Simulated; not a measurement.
# Sr2Ti2O6, r2SCAN: a self-consistent calculation at fixed positions

Program: an electronic-structure code (development build), plane waves with its own PAW datasets. The cell matches entry 1512124 of the Crystallography Open Database, at 0.961 times its volume per atom.

## Input

Lengths are in Å, energies in eV and positions fractional. Keys for the starting density, mixing and convergence are left out.

```yaml
crystal:
  lattice:
    - [3.84791628, 0.0, 3.84791628]
    - [0.0, 3.84791628, 0.0]
    - [3.84791628, 0.0, -3.84791628]
  atoms:
    - { symbol: Sr, position: [0.0, 0.5, 0.5] }
    - { symbol: Sr, position: [0.5, 0.5, 0.0] }
    - { symbol: Ti, position: [0.0, 0.0, 0.0] }
    - { symbol: Ti, position: [0.5, 0.0, 0.5] }
    - { symbol: O, position: [0.25, 0.0, 0.25] }
    - { symbol: O, position: [0.75, 0.0, 0.75] }
    - { symbol: O, position: [0.0, 0.5, 0.0] }
    - { symbol: O, position: [0.5, 0.5, 0.5] }
    - { symbol: O, position: [0.25, 0.0, 0.75] }
    - { symbol: O, position: [0.75, 0.0, 0.25] }
kpoints:
  mp_grid: { grid: [4, 5, 4], shift: [0.5, 0.0, 0.5] }
magnetization:
  spin_polarized: true
scf:
  occupations: { method: fermi_dirac }
hamiltonian:
  pseudopotentials: { kind: paw }
  xc: r2scan
total_charge: 2
basis:
  ecutwfc: 500
```

## Result

- Free energy: -15568.8821 eV per cell, -1556.8882 eV per atom (its zero depends on the PAW datasets)
- Energy extrapolated to zero smearing: -15568.8029 eV per cell
- Valence electrons: 78
- k-points at the start of the run: 9
- Spin: collinear
- Total spin moment of the cell: about 2.0 μB

Electrons near each atom are the smooth valence density's integral over a sphere (radii in Å: Sr 1.40, Ti 1.40, O 0.95). The spheres may overlap, only waves up to 11 Å⁻¹ are summed, and the values aren't ionic charges. The spin moments are the program's own, from other spheres that don't overlap.

| Atom | Electrons | Spin moment, μB |
|---|---|---|
| Sr 1 | 8.00 | -0.01 |
| Sr 2 | 8.00 | -0.01 |
| Ti 3 | 12.13 | -0.07 |
| Ti 4 | 12.13 | -0.07 |
| O 5 | 5.67 | 0.34 |
| O 6 | 5.67 | 0.34 |
| O 7 | 5.67 | 0.33 |
| O 8 | 5.67 | 0.33 |
| O 9 | 5.67 | 0.34 |
| O 10 | 5.67 | 0.34 |

Long-wave Fourier components of the smooth valence density, as its integral over the cell times exp(-iG·r), in electrons:

| h k l | d, Å | Re | Im |
|---|---|---|---|
| 0 1 0 | 3.848 | 14.9 | 0.00 |
| 1 0 1 | 3.848 | 14.9 | 0.00 |
| 1 0 -1 | 3.848 | 14.9 | 0.00 |
| 0 0 2 | 2.721 | 13.0 | 0.00 |
| 1 1 1 | 2.721 | 13.0 | 0.00 |
| 1 1 -1 | 2.721 | 13.0 | 0.00 |
| 1 -1 1 | 2.721 | 13.0 | 0.00 |
| 1 -1 -1 | 2.721 | 13.0 | 0.00 |
| 2 0 0 | 2.721 | 13.0 | 0.00 |
| 0 1 2 | 2.222 | -15.8 | 0.00 |
| 0 1 -2 | 2.222 | -15.8 | 0.00 |
| 2 1 0 | 2.222 | -15.8 | 0.00 |
| 2 -1 0 | 2.222 | -15.8 | 0.00 |
| 0 2 0 | 1.924 | 30.3 | 0.00 |

This state isn't known to be the ground state.
